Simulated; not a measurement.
# Mn2Sc2O4, PBE: a self-consistent calculation at fixed positions

Program: an electronic-structure code (development build), plane waves with its own PAW datasets. The cell is a known structure type with other elements put in, then strained and with its atoms displaced. It was generated, and needn't be a real material.

## Input

Lengths are in Å, energies in eV and positions fractional. Keys for the starting density, mixing and convergence are left out.

```yaml
crystal:
  lattice:
    - [3.223191, 0.004072, -0.008277]
    - [-1.608069, 2.78757, 0.00251]
    - [-0.029325, -0.006663, 11.120892]
  atoms:
    - { symbol: Mn, position: [0.342302, 0.674171, 0.260481] }
    - { symbol: Mn, position: [0.692577, 0.364326, 0.767894] }
    - { symbol: Sc, position: [0.009444, 0.983005, 0.009987] }
    - { symbol: Sc, position: [0.00071, 0.019616, 0.501132] }
    - { symbol: O, position: [0.306313, 0.655084, 0.091366] }
    - { symbol: O, position: [0.686479, 0.315058, 0.588249] }
    - { symbol: O, position: [0.34871, 0.62368, 0.419977] }
    - { symbol: O, position: [0.682495, 0.281254, 0.909576] }
kpoints:
  mp_grid: { grid: [6, 6, 2], shift: [0.0, 0.5, 0.5] }
magnetization:
  spin_polarized: false
scf:
  occupations: { method: fermi_dirac }
  lower_state_search: "off"
hamiltonian:
  pseudopotentials: { kind: paw }
  xc: pbe
basis:
  ecutwfc: 420
```

## Result

- Free energy: -14343.6547 eV per cell, -1792.9568 eV per atom (its zero depends on the PAW datasets)
- Energy extrapolated to zero smearing: -14343.4024 eV per cell
- Valence electrons: 76
- k-points at the start of the run: 36
- Spin: not polarised

Electrons near each atom are the smooth valence density's integral over a sphere (radii in Å: Mn 1.40, Sc 1.40, O 0.95). The spheres may overlap, only waves up to 11 Å⁻¹ are summed, and the values aren't ionic charges.

| Atom | Electrons |
|---|---|
| Mn 1 | 14.89 |
| Mn 2 | 15.38 |
| Sc 3 | 10.17 |
| Sc 4 | 10.37 |
| O 5 | 5.81 |
| O 6 | 5.76 |
| O 7 | 5.86 |
| O 8 | 5.93 |

Long-wave Fourier components of the smooth valence density, as its integral over the cell times exp(-iG·r), in electrons:

| h k l | d, Å | Re | Im |
|---|---|---|---|
| 0 0 1 | 11.121 | 0.36 | -0.41 |
| 0 0 2 | 5.560 | 1.83 | 3.07 |
| 0 0 3 | 3.707 | -2.99 | -0.78 |
| 1 0 0 | 2.794 | -4.36 | 0.91 |
| 0 1 0 | 2.790 | -7.16 | -0.33 |
| 1 -1 0 | 2.788 | -7.32 | 1.79 |
| 0 0 4 | 2.780 | 20.4 | -8.14 |
| 1 0 -1 | 2.713 | 25.7 | -0.92 |
| 1 -1 -1 | 2.707 | -25.6 | -1.55 |
| 0 1 -1 | 2.707 | -22.3 | 0.91 |
| 1 0 1 | 2.707 | -24.0 | 2.57 |
| 0 1 1 | 2.705 | 24.3 | -0.66 |
| 1 -1 1 | 2.702 | 21.3 | -5.21 |
| 1 0 -2 | 2.502 | 17.2 | 1.71 |

This state isn't known to be the ground state.
